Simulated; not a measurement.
# GaBaP2O8, r2SCAN with spin-orbit coupling: a self-consistent calculation at fixed positions

Program: an electronic-structure code (development build), plane waves with its own PAW datasets. The cell is a known structure type with other elements put in, then strained and with its atoms displaced. It was generated, and needn't be a real material.

## Input

Lengths are in Å, energies in eV and positions fractional. Keys for the starting density, mixing and convergence are left out.

```yaml
crystal:
  lattice:
    - [4.021045, 2.557663, -0.011499]
    - [4.003733, -2.530489, 0.003189]
    - [0.67904, 0.024514, -7.742074]
  atoms:
    - { symbol: Ga, position: [0.001887, 0.994273, 0.000857] }
    - { symbol: Ba, position: [0.006619, 0.005498, 0.49835] }
    - { symbol: P, position: [0.365852, 0.376467, 0.80166] }
    - { symbol: P, position: [0.63045, 0.63709, 0.191801] }
    - { symbol: O, position: [0.244073, 0.232023, 0.946338] }
    - { symbol: O, position: [0.759315, 0.784133, 0.046043] }
    - { symbol: O, position: [0.317632, 0.319466, 0.612341] }
    - { symbol: O, position: [0.687225, 0.667073, 0.380084] }
    - { symbol: O, position: [0.724982, 0.218487, 0.828514] }
    - { symbol: O, position: [0.765765, 0.272355, 0.175773] }
    - { symbol: O, position: [0.275961, 0.759804, 0.178705] }
    - { symbol: O, position: [0.228848, 0.726806, 0.82684] }
kpoints:
  mp_grid: { grid: [4, 4, 3], shift: [0.5, 0.0, 0.5] }
magnetization:
  noncollinear: true
  spin_orbit: true
scf:
  occupations: { method: fermi_dirac }
hamiltonian:
  pseudopotentials: { kind: paw_fr }
  xc: r2scan
basis:
  ecutwfc: 500
```

## Result

- Free energy: -15813.2506 eV per cell, -1317.7709 eV per atom (its zero depends on the PAW datasets)
- Energy extrapolated to zero smearing: -15813.1540 eV per cell
- Valence electrons: 81
- k-points at the start of the run: 24
- Spin: spinor wavefunctions, with every site's spin moment under 0.01 μB

Electrons near each atom are the smooth valence density's integral over a sphere (radii in Å: Ga 1.40, Ba 1.40, P 1.39, O 0.95). The spheres may overlap, only waves up to 11 Å⁻¹ are summed, and the values aren't ionic charges.

| Atom | Electrons |
|---|---|
| Ga 1 | 13.68 |
| Ba 2 | 7.31 |
| P 3 | 9.86 |
| P 4 | 9.72 |
| O 5 | 5.98 |
| O 6 | 5.99 |
| O 7 | 5.84 |
| O 8 | 5.87 |
| O 9 | 5.92 |
| O 10 | 5.91 |
| O 11 | 5.94 |
| O 12 | 5.99 |

Long-wave Fourier components of the smooth valence density, as its integral over the cell times exp(-iG·r), in electrons:

| h k l | d, Å | Re | Im |
|---|---|---|---|
| 0 0 1 | 7.741 | 19.5 | -0.20 |
| 1 0 0 | 4.304 | 8.19 | -0.32 |
| 0 1 0 | 4.280 | 8.99 | 0.13 |
| 1 1 0 | 3.997 | 18.1 | 1.17 |
| 0 0 2 | 3.871 | 8.84 | 0.69 |
| 1 0 1 | 3.849 | 20.0 | 0.52 |
| 0 1 1 | 3.815 | 21.3 | 1.39 |
| 1 1 1 | 3.687 | -4.30 | 0.93 |
| 1 0 -1 | 3.681 | -4.93 | 0.38 |
| 0 1 -1 | 3.680 | -2.94 | 0.26 |
| 1 1 -1 | 3.430 | 21.8 | 2.11 |
| 1 0 2 | 2.956 | 12.3 | 0.11 |
| 0 1 2 | 2.933 | 12.9 | -0.40 |
| 1 1 2 | 2.912 | -3.19 | 0.33 |

A later search on this cell and these settings reached a state 1.7 meV per atom lower, so the state above isn't the ground state.
